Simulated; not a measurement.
# Si8Ag7Sr4, a composed functional: a self-consistent calculation at fixed positions

Program: an electronic-structure code (development build), plane waves with its own PAW datasets. The cell is a crystal's, with a point defect. It was generated, and needn't be a real material.

## Input

Lengths are in Å, energies in eV and positions fractional. Keys for the starting density, mixing and convergence are left out.

```yaml
crystal:
  lattice:
    - [2.156532, 6.394211, 5.094232]
    - [6.477496, -2.170183, 5.139553]
    - [2.135444, 2.155689, -5.115869]
  atoms:
    - { symbol: Si, position: [0.166702, 0.114296, 0.517279] }
    - { symbol: Si, position: [0.195521, 0.619591, 0.987927] }
    - { symbol: Si, position: [0.705574, 0.347516, 0.247021] }
    - { symbol: Si, position: [0.717467, 0.813752, 0.781563] }
    - { symbol: Si, position: [0.32251, 0.121264, 0.24109] }
    - { symbol: Si, position: [0.311177, 0.635807, 0.691932] }
    - { symbol: Si, position: [0.792295, 0.366119, 0.949881] }
    - { symbol: Si, position: [0.779076, 0.918178, 0.462249] }
    - { symbol: Ag, position: [0.371876, 0.92738, 0.800921] }
    - { symbol: Ag, position: [0.848136, 0.166898, 0.539615] }
    - { symbol: Ag, position: [0.883364, 0.680378, 0.031084] }
    - { symbol: Ag, position: [0.113341, 0.313142, 0.938122] }
    - { symbol: Ag, position: [0.115748, 0.842748, 0.419688] }
    - { symbol: Ag, position: [0.616364, 0.065015, 0.193168] }
    - { symbol: Ag, position: [0.6209, 0.583531, 0.694301] }
    - { symbol: Sr, position: [0.017255, 0.011261, 0.001019] }
    - { symbol: Sr, position: [0.02749, 0.501382, 0.533728] }
    - { symbol: Sr, position: [0.499336, 0.258358, 0.793555] }
    - { symbol: Sr, position: [0.512871, 0.764355, 0.279228] }
kpoints:
  mp_grid: { grid: [3, 3, 3], shift: [0.5, 0.0, 0.5] }
magnetization:
  spin_polarized: false
scf:
  occupations: { method: methfessel_paxton, width: 0.1071 }
  lower_state_search: "off"
hamiltonian:
  pseudopotentials: { kind: paw }
  xc: { exchange: r2scan, correlation: pbesol }
basis:
  ecutwfc: 500
```

## Result

- Free energy: -72665.9857 eV per cell, -3824.5256 eV per atom (its zero depends on the PAW datasets)
- Energy extrapolated to zero smearing: -72665.9853 eV per cell
- Valence electrons: 205
- k-points at the start of the run: 14
- Spin: not polarised

Electrons near each atom are the smooth valence density's integral over a sphere (radii in Å: Si 1.40, Ag 1.40, Sr 1.40). The spheres may overlap, only waves up to 11 Å⁻¹ are summed, and the values aren't ionic charges.

| Atom | Electrons |
|---|---|
| Si 1 | 3.65 |
| Si 2 | 3.51 |
| Si 3 | 3.56 |
| Si 4 | 3.81 |
| Si 5 | 3.52 |
| Si 6 | 3.50 |
| Si 7 | 3.71 |
| Si 8 | 3.65 |
| Ag 9 | 18.25 |
| Ag 10 | 18.46 |
| Ag 11 | 18.39 |
| Ag 12 | 18.20 |
| Ag 13 | 18.29 |
| Ag 14 | 18.40 |
| Ag 15 | 18.38 |
| Sr 16 | 8.15 |
| Sr 17 | 8.14 |
| Sr 18 | 8.12 |
| Sr 19 | 8.14 |

Long-wave Fourier components of the smooth valence density, as its integral over the cell times exp(-iG·r), in electrons:

| h k l | d, Å | Re | Im |
|---|---|---|---|
| 1 0 0 | 7.872 | 11.6 | 13.3 |
| 0 1 0 | 7.582 | 21.7 | 8.01 |
| 1 1 0 | 6.698 | -4.84 | -15.7 |
| 0 0 1 | 5.597 | 6.99 | 16.9 |
| 0 1 -1 | 5.353 | -11.4 | 17.3 |
| 1 1 -1 | 5.113 | -80.0 | 3.65 |
| 1 -1 0 | 4.726 | -13.9 | -4.14 |
| 1 0 -1 | 4.637 | -9.74 | 4.19 |
| 1 0 1 | 4.489 | 8.42 | -13.9 |
| 2 1 0 | 4.101 | -8.61 | 15.4 |
| 1 2 0 | 3.977 | 26.6 | 8.77 |
| 0 1 1 | 3.961 | -1.21 | -22.7 |
| 1 -1 1 | 3.958 | 8.30 | 8.45 |
| 2 0 0 | 3.936 | 13.8 | -19.8 |

This state isn't known to be the ground state.
